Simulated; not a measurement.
# SrBi2Mg2, r2SCAN: a self-consistent calculation at fixed positions

Program: an electronic-structure code (development build), plane waves with its own PAW datasets. The cell is a known structure type with other elements put in, then strained and with its atoms displaced. It was generated, and needn't be a real material.

## Input

Lengths are in Å, energies in eV and positions fractional. Keys for the starting density, mixing and convergence are left out.

```yaml
crystal:
  lattice:
    - [2.326264, 4.10702, -0.04708]
    - [-2.350334, 4.120917, -0.006974]
    - [-0.064883, -0.050488, 7.643017]
  atoms:
    - { symbol: Sr, position: [0.008838, 0.00087, 0.004413] }
    - { symbol: Bi, position: [0.670559, 0.679251, 0.241587] }
    - { symbol: Bi, position: [0.335675, 0.326529, 0.780288] }
    - { symbol: Mg, position: [0.701532, 0.649068, 0.642092] }
    - { symbol: Mg, position: [0.31362, 0.341047, 0.365659] }
kpoints:
  mp_grid: { grid: [5, 5, 3], shift: [0.0, 0.0, 0.0] }
magnetization:
  spin_polarized: false
scf:
  occupations: { method: fermi_dirac, width: 0.1431 }
  lower_state_search: "off"
hamiltonian:
  pseudopotentials: { kind: paw }
  xc: r2scan
basis:
  ecutwfc: 500
```

## Result

- Free energy: -32233.3458 eV per cell, -6446.6692 eV per atom (its zero depends on the PAW datasets)
- Energy extrapolated to zero smearing: -32233.3440 eV per cell
- Valence electrons: 60
- k-points at the start of the run: 38
- Spin: not polarised

Electrons near each atom are the smooth valence density's integral over a sphere (radii in Å: Sr 1.40, Bi 1.40, Mg 1.40). The spheres may overlap, only waves up to 11 Å⁻¹ are summed, and the values aren't ionic charges.

| Atom | Electrons |
|---|---|
| Sr 1 | 8.09 |
| Bi 2 | 13.13 |
| Bi 3 | 13.13 |
| Mg 4 | 8.85 |
| Mg 5 | 8.86 |

Long-wave Fourier components of the smooth valence density, as its integral over the cell times exp(-iG·r), in electrons:

| h k l | d, Å | Re | Im |
|---|---|---|---|
| 0 0 1 | 7.642 | -0.13 | -0.16 |
| 1 1 0 | 4.114 | -14.7 | 0.21 |
| 0 1 0 | 4.076 | -12.2 | -0.14 |
| 1 0 0 | 4.055 | -9.63 | 0.12 |
| 0 0 2 | 3.821 | -15.9 | 2.46 |
| 1 1 -1 | 3.642 | 16.4 | 0.23 |
| 1 0 -1 | 3.614 | 2.26 | -1.36 |
| 0 1 1 | 3.609 | 17.4 | -1.60 |
| 1 1 1 | 3.602 | 3.79 | 0.69 |
| 0 1 -1 | 3.584 | 2.77 | 0.05 |
| 1 0 1 | 3.550 | 13.0 | -1.25 |
| 1 1 -2 | 2.818 | 27.5 | 1.47 |
| 1 0 -2 | 2.811 | -3.66 | 0.46 |
| 0 1 2 | 2.799 | 26.0 | -1.94 |

This state isn't known to be the ground state.
